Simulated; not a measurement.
# Nd4O6, r2SCAN: a self-consistent calculation at fixed positions

Program: an electronic-structure code (development build), plane waves with its own PAW datasets. The cell matches entry 1010281 of the Crystallography Open Database, at 1.022 times its volume per atom.

## Input

Lengths are in Å, energies in eV and positions fractional. Keys for the starting density, mixing and convergence are left out.

```yaml
crystal:
  lattice:
    - [3.86807008, 0.0, 0.0]
    - [-1.93403504, 3.34984942, 0.0]
    - [0.0, 0.0, 12.1078652]
  atoms:
    - { symbol: Nd, position: [0.3333, 0.6667, 0.125] }
    - { symbol: Nd, position: [0.3333, 0.6667, 0.625] }
    - { symbol: Nd, position: [0.6667, 0.3333, 0.375] }
    - { symbol: Nd, position: [0.6667, 0.3333, 0.875] }
    - { symbol: O, position: [0.25, 0.25, 0.0] }
    - { symbol: O, position: [0.25, 0.25, 0.5] }
    - { symbol: O, position: [0.75, 0.0, 0.0] }
    - { symbol: O, position: [0.75, 0.0, 0.5] }
    - { symbol: O, position: [0.0, 0.75, 0.0] }
    - { symbol: O, position: [0.0, 0.75, 0.5] }
kpoints:
  mp_grid: { grid: [5, 5, 2], shift: [0.0, 0.0, 0.0] }
magnetization:
  spin_polarized: true
scf:
  occupations: { method: fermi_dirac }
hamiltonian:
  pseudopotentials: { kind: paw }
  xc: r2scan
basis:
  ecutwfc: 500
```

## Result

- Free energy: -32782.3996 eV per cell, -3278.2400 eV per atom (its zero depends on the PAW datasets)
- Energy extrapolated to zero smearing: -32782.3029 eV per cell
- Valence electrons: 92
- k-points at the start of the run: 18
- Spin: collinear
- Total spin moment of the cell: about 12.3 μB

Electrons near each atom are the smooth valence density's integral over a sphere (radii in Å: Nd 1.40, O 0.95). The spheres may overlap, only waves up to 11 Å⁻¹ are summed, and the values aren't ionic charges. The spin moments are the program's own, from other spheres that don't overlap.

| Atom | Electrons | Spin moment, μB |
|---|---|---|
| Nd 1 | 11.95 | 2.95 |
| Nd 2 | 11.95 | 2.95 |
| Nd 3 | 11.95 | 2.95 |
| Nd 4 | 11.95 | 2.95 |
| O 5 | 5.82 | -0.47 |
| O 6 | 5.82 | -0.47 |
| O 7 | 5.82 | -0.47 |
| O 8 | 5.82 | -0.47 |
| O 9 | 5.82 | -0.47 |
| O 10 | 5.82 | -0.47 |

Long-wave Fourier components of the smooth valence density, as the integral over the cell of the density times exp(-iG·r), in electrons:

| h k l | d, Å | Re | Im |
|---|---|---|---|
| 0 0 2 | 6.054 | 33.6 | 0.00 |
| 1 0 0 | 3.350 | -5.92 | 0.00 |
| 0 1 0 | 3.350 | -5.92 | 0.00 |
| 1 -1 0 | 3.350 | -5.94 | 0.00 |
| 0 0 4 | 3.027 | 0.40 | 0.00 |
| 1 0 2 | 2.931 | -13.8 | 0.00 |
| 1 0 -2 | 2.931 | 30.7 | 0.00 |
| 0 1 2 | 2.931 | 30.7 | 0.00 |
| 0 1 -2 | 2.931 | -13.8 | 0.00 |
| 1 -1 2 | 2.931 | 30.7 | 0.00 |
| 1 -1 -2 | 2.931 | -13.8 | 0.00 |
| 0 1 4 | 2.246 | 14.9 | 0.00 |
| 0 1 -4 | 2.246 | 15.1 | 0.00 |
| 1 0 4 | 2.246 | 15.1 | 0.00 |

This state isn't known to be the ground state. An open f shell has many self-consistent states, and a run often ends in a higher one.
